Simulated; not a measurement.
# BiF3, PBE: a self-consistent calculation at fixed positions

Program: an electronic-structure code (development build), plane waves with its own PAW datasets. The cell matches entry 1534377 of the Crystallography Open Database, at 0.988 times its volume per atom.

## Input

Lengths are in Å, energies in eV and positions fractional. Keys for the starting density, mixing and convergence are left out.

```yaml
crystal:
  lattice:
    - [0.0, 2.919084, 2.919084]
    - [2.919084, 0.0, 2.919084]
    - [2.919084, 2.919084, 0.0]
  atoms:
    - { symbol: Bi, position: [0.0, 0.0, 0.0] }
    - { symbol: F, position: [0.5, 0.5, 0.5] }
    - { symbol: F, position: [0.25, 0.25, 0.25] }
    - { symbol: F, position: [0.75, 0.75, 0.75] }
kpoints:
  mp_grid: { grid: [5, 5, 5], shift: [0.0, 0.0, 0.0] }
magnetization:
  spin_polarized: false
scf:
  occupations: { method: fermi_dirac, width: 0.0405 }
  lower_state_search: "off"
hamiltonian:
  pseudopotentials: { kind: paw }
  xc: pbe
basis:
  ecutwfc: 420
```

## Result

- Free energy: -14821.9189 eV per cell, -3705.4797 eV per atom (its zero depends on the PAW datasets)
- Energy extrapolated to zero smearing: -14821.9189 eV per cell
- Valence electrons: 36
- k-points at the start of the run: 10
- Spin: not polarised

Electrons near each atom are the smooth valence density's integral over a sphere (radii in Å: Bi 1.40, F 0.96). The spheres may overlap, only waves up to 11 Å⁻¹ are summed, and the values aren't ionic charges.

| Atom | Electrons |
|---|---|
| Bi 1 | 12.26 |
| F 2 | 6.66 |
| F 3 | 6.68 |
| F 4 | 6.68 |

Long-wave Fourier components of the smooth valence density, as its integral over the cell times exp(-iG·r), in electrons:

| h k l | d, Å | Re | Im |
|---|---|---|---|
| 0 0 1 | 3.371 | 2.78 | 0.00 |
| 0 1 0 | 3.371 | 2.78 | 0.00 |
| 1 0 0 | 3.371 | 2.78 | 0.00 |
| 1 1 1 | 3.371 | 2.78 | 0.00 |
| 0 1 1 | 2.919 | 2.22 | 0.00 |
| 1 0 1 | 2.919 | 2.22 | 0.00 |
| 1 1 0 | 2.919 | 2.22 | 0.00 |
| 0 1 -1 | 2.064 | 17.1 | 0.00 |
| 1 0 -1 | 2.064 | 17.1 | 0.00 |
| 1 1 2 | 2.064 | 17.1 | 0.00 |
| 1 -1 0 | 2.064 | 17.1 | 0.00 |
| 1 2 1 | 2.064 | 17.1 | 0.00 |
| 2 1 1 | 2.064 | 17.1 | 0.00 |
| 0 1 2 | 1.760 | 0.10 | 0.00 |

This state isn't known to be the ground state.
